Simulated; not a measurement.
# O6Se2Ag6N2, PBE: a self-consistent calculation at fixed positions

Program: an electronic-structure code (development build), plane waves with its own PAW datasets. The cell matches entry 7109279 of the Crystallography Open Database, at 1.022 times its volume per atom.

## Input

Lengths are in Å, energies in eV and positions fractional. Keys for the starting density, mixing and convergence are left out.

```yaml
crystal:
  lattice:
    - [4.261197, 2.460204, 3.817724]
    - [-4.261197, 2.460204, 3.817724]
    - [0.0, -4.920408, 3.817724]
  atoms:
    - { symbol: O, position: [0.1848, 0.1373, 0.8483] }
    - { symbol: O, position: [0.8483, 0.1848, 0.1373] }
    - { symbol: O, position: [0.1373, 0.8483, 0.1848] }
    - { symbol: O, position: [0.3483, 0.6373, 0.6848] }
    - { symbol: O, position: [0.6373, 0.6848, 0.3483] }
    - { symbol: O, position: [0.6848, 0.3483, 0.6373] }
    - { symbol: Se, position: [0.0, 0.0, 0.0] }
    - { symbol: Se, position: [0.5, 0.5, 0.5] }
    - { symbol: Ag, position: [0.9859, 0.8343, 0.5198] }
    - { symbol: Ag, position: [0.5198, 0.9859, 0.8343] }
    - { symbol: Ag, position: [0.8343, 0.5198, 0.9859] }
    - { symbol: Ag, position: [0.0198, 0.3343, 0.4859] }
    - { symbol: Ag, position: [0.3343, 0.4859, 0.0198] }
    - { symbol: Ag, position: [0.4859, 0.0198, 0.3343] }
    - { symbol: "N", position: [0.8523, 0.8523, 0.8523] }
    - { symbol: "N", position: [0.3523, 0.3523, 0.3523] }
kpoints:
  mp_grid: { grid: [3, 3, 3], shift: [0.5, 0.5, 0.5] }
magnetization:
  spin_polarized: false
scf:
  occupations: { method: fermi_dirac }
  lower_state_search: "off"
hamiltonian:
  pseudopotentials: { kind: paw }
  xc: pbe
basis:
  ecutwfc: 420
```

## Result

- Free energy: -60639.1286 eV per cell, -3789.9455 eV per atom (its zero depends on the PAW datasets)
- Energy extrapolated to zero smearing: -60639.1271 eV per cell
- Valence electrons: 192
- k-points at the start of the run: 6
- Spin: not polarised

Electrons near each atom are the smooth valence density's integral over a sphere (radii in Å: O 0.95, Se 1.40, Ag 1.40, N 1.02). The spheres may overlap, only waves up to 11 Å⁻¹ are summed, and the values aren't ionic charges.

| Atom | Electrons |
|---|---|
| O 1 | 5.73 |
| O 2 | 5.73 |
| O 3 | 5.73 |
| O 4 | 5.73 |
| O 5 | 5.73 |
| O 6 | 5.73 |
| Se 7 | 17.68 |
| Se 8 | 17.68 |
| Ag 9 | 17.96 |
| Ag 10 | 17.96 |
| Ag 11 | 17.96 |
| Ag 12 | 17.96 |
| Ag 13 | 17.96 |
| Ag 14 | 17.96 |
| N 15 | 5.03 |
| N 16 | 5.03 |

Long-wave Fourier components of the smooth valence density, as the integral over the cell of the density times exp(-iG·r), in electrons:

| h k l | d, Å | Re | Im |
|---|---|---|---|
| 0 1 1 | 4.524 | 2.63 | 2.09 |
| 1 0 1 | 4.524 | 2.63 | 2.09 |
| 1 1 0 | 4.524 | 2.63 | 2.09 |
| 1 -1 0 | 4.261 | 11.3 | 0.00 |
| 0 1 -1 | 4.261 | 11.3 | 0.00 |
| 1 0 -1 | 4.261 | 11.3 | 0.00 |
| 0 0 2 | 3.102 | 47.0 | 20.3 |
| 0 2 0 | 3.102 | 47.0 | 20.3 |
| 2 0 0 | 3.102 | 47.0 | 20.3 |
| 0 1 2 | 2.843 | -34.1 | 18.1 |
| 0 2 1 | 2.843 | 34.1 | -18.1 |
| 1 0 2 | 2.843 | 34.1 | -18.1 |
| 1 2 0 | 2.843 | -34.1 | 18.1 |
| 2 0 1 | 2.843 | -34.1 | 18.1 |

This state isn't known to be the ground state.
